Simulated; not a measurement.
# PtSe2, r2SCAN: a self-consistent calculation at fixed positions

Program: an electronic-structure code (development build), plane waves with its own PAW datasets. The cell is a known structure type with other elements put in, at an estimated volume. It was generated, and needn't be a real material.

## Input

Lengths are in Å, energies in eV and positions fractional. Keys for the starting density, mixing and convergence are left out.

```yaml
crystal:
  lattice:
    - [1.866791, 3.233374, 0.0]
    - [-1.866791, 3.233374, 0.0]
    - [0.0, 0.0, 5.297949]
  atoms:
    - { symbol: Pt, position: [0.0, 0.0, 0.0] }
    - { symbol: Se, position: [0.3333, 0.3334, 0.25] }
    - { symbol: Se, position: [0.6667, 0.6666, 0.75] }
kpoints:
  mp_grid: { grid: [6, 6, 4], shift: [0.0, 0.0, 0.0] }
magnetization:
  spin_polarized: false
scf:
  occupations: { method: fermi_dirac }
  lower_state_search: "off"
hamiltonian:
  pseudopotentials: { kind: paw }
  xc: r2scan
basis:
  ecutwfc: 500
```

## Result

- Free energy: -23494.3881 eV per cell, -7831.4627 eV per atom (its zero depends on the PAW datasets)
- Energy extrapolated to zero smearing: -23494.3814 eV per cell
- Valence electrons: 50
- k-points at the start of the run: 47
- Spin: not polarised

Electrons near each atom are the smooth valence density's integral over a sphere (radii in Å: Pt 1.40, Se 1.40). The spheres may overlap, only waves up to 11 Å⁻¹ are summed, and the values aren't ionic charges.

| Atom | Electrons |
|---|---|
| Pt 1 | 17.10 |
| Se 2 | 15.06 |
| Se 3 | 15.06 |

Long-wave Fourier components of the smooth valence density, as its integral over the cell times exp(-iG·r), in electrons:

| h k l | d, Å | Re | Im |
|---|---|---|---|
| 0 0 1 | 5.298 | 15.1 | 0.00 |
| 0 1 0 | 3.233 | 0.20 | 0.00 |
| 1 0 0 | 3.233 | 0.21 | 0.00 |
| 1 1 0 | 3.233 | 0.21 | 0.00 |
| 0 1 1 | 2.760 | -7.80 | 0.00 |
| 0 1 -1 | 2.760 | 27.7 | 0.00 |
| 1 0 1 | 2.760 | -7.81 | 0.00 |
| 1 0 -1 | 2.760 | 27.7 | 0.00 |
| 1 1 1 | 2.760 | 27.7 | 0.00 |
| 1 1 -1 | 2.760 | -7.81 | 0.00 |
| 0 0 2 | 2.649 | -10.3 | 0.00 |
| 0 1 2 | 2.049 | 14.6 | 0.00 |
| 0 1 -2 | 2.049 | 14.5 | 0.00 |
| 1 0 2 | 2.049 | 14.6 | 0.00 |

This state isn't known to be the ground state.
